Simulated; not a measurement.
# Br4Au3, PBE: a self-consistent calculation at fixed positions

Program: an electronic-structure code (development build), plane waves with its own PAW datasets. The cell is a crystal's, with a point defect. It was generated, and needn't be a real material.

## Input

Lengths are in Å, energies in eV and positions fractional. Keys for the starting density, mixing and convergence are left out.

```yaml
crystal:
  lattice:
    - [4.125136, -0.005627, -0.000508]
    - [-0.005627, 4.172719, -0.002025]
    - [-0.001436, -0.005724, 11.766583]
  atoms:
    - { symbol: Br, position: [0.226787, 0.284871, 0.155962] }
    - { symbol: Br, position: [0.240346, 0.26871, 0.649468] }
    - { symbol: Br, position: [0.765387, 0.736667, 0.352336] }
    - { symbol: Br, position: [0.760115, 0.736147, 0.84496] }
    - { symbol: Au, position: [0.510146, 0.997012, 0.497733] }
    - { symbol: Au, position: [0.474347, 0.497416, 0.001732] }
    - { symbol: Au, position: [0.978678, 0.502095, 0.511831] }
kpoints:
  mp_grid: { grid: [4, 4, 2], shift: [0.5, 0.0, 0.5] }
magnetization:
  spin_polarized: false
scf:
  occupations: { method: fermi_dirac }
  lower_state_search: "off"
hamiltonian:
  pseudopotentials: { kind: paw }
  xc: pbe
total_charge: -1
basis:
  ecutwfc: 420
```

## Result

- Free energy: -50573.5319 eV per cell, -7224.7903 eV per atom (its zero depends on the PAW datasets)
- Energy extrapolated to zero smearing: -50573.5318 eV per cell
- Valence electrons: 86
- k-points at the start of the run: 16
- Spin: not polarised

Electrons near each atom are the smooth valence density's integral over a sphere (radii in Å: Br 1.40, Au 1.40). The spheres may overlap, only waves up to 11 Å⁻¹ are summed, and the values aren't ionic charges.

| Atom | Electrons |
|---|---|
| Br 1 | 6.31 |
| Br 2 | 6.53 |
| Br 3 | 6.47 |
| Br 4 | 6.18 |
| Au 5 | 18.11 |
| Au 6 | 18.00 |
| Au 7 | 18.30 |

Long-wave Fourier components of the smooth valence density, as its integral over the cell times exp(-iG·r), in electrons:

| h k l | d, Å | Re | Im |
|---|---|---|---|
| 0 0 1 | 11.767 | -18.6 | 0.93 |
| 0 0 2 | 5.883 | 42.1 | -2.27 |
| 0 1 0 | 4.173 | -16.8 | 0.35 |
| 1 0 0 | 4.125 | -12.9 | 0.56 |
| 0 1 -1 | 3.934 | -14.0 | 0.08 |
| 0 1 1 | 3.932 | -14.8 | -1.42 |
| 0 0 3 | 3.922 | -14.3 | 1.99 |
| 1 0 -1 | 3.893 | -13.0 | -6.01 |
| 1 0 1 | 3.893 | -14.2 | -4.02 |
| 0 1 -2 | 3.405 | 0.81 | -2.84 |
| 0 1 2 | 3.402 | -25.0 | 3.37 |
| 1 0 -2 | 3.378 | -0.62 | 2.67 |
| 1 0 2 | 3.377 | -25.9 | -1.56 |
| 0 0 4 | 2.942 | 25.5 | -3.10 |

This state isn't known to be the ground state.
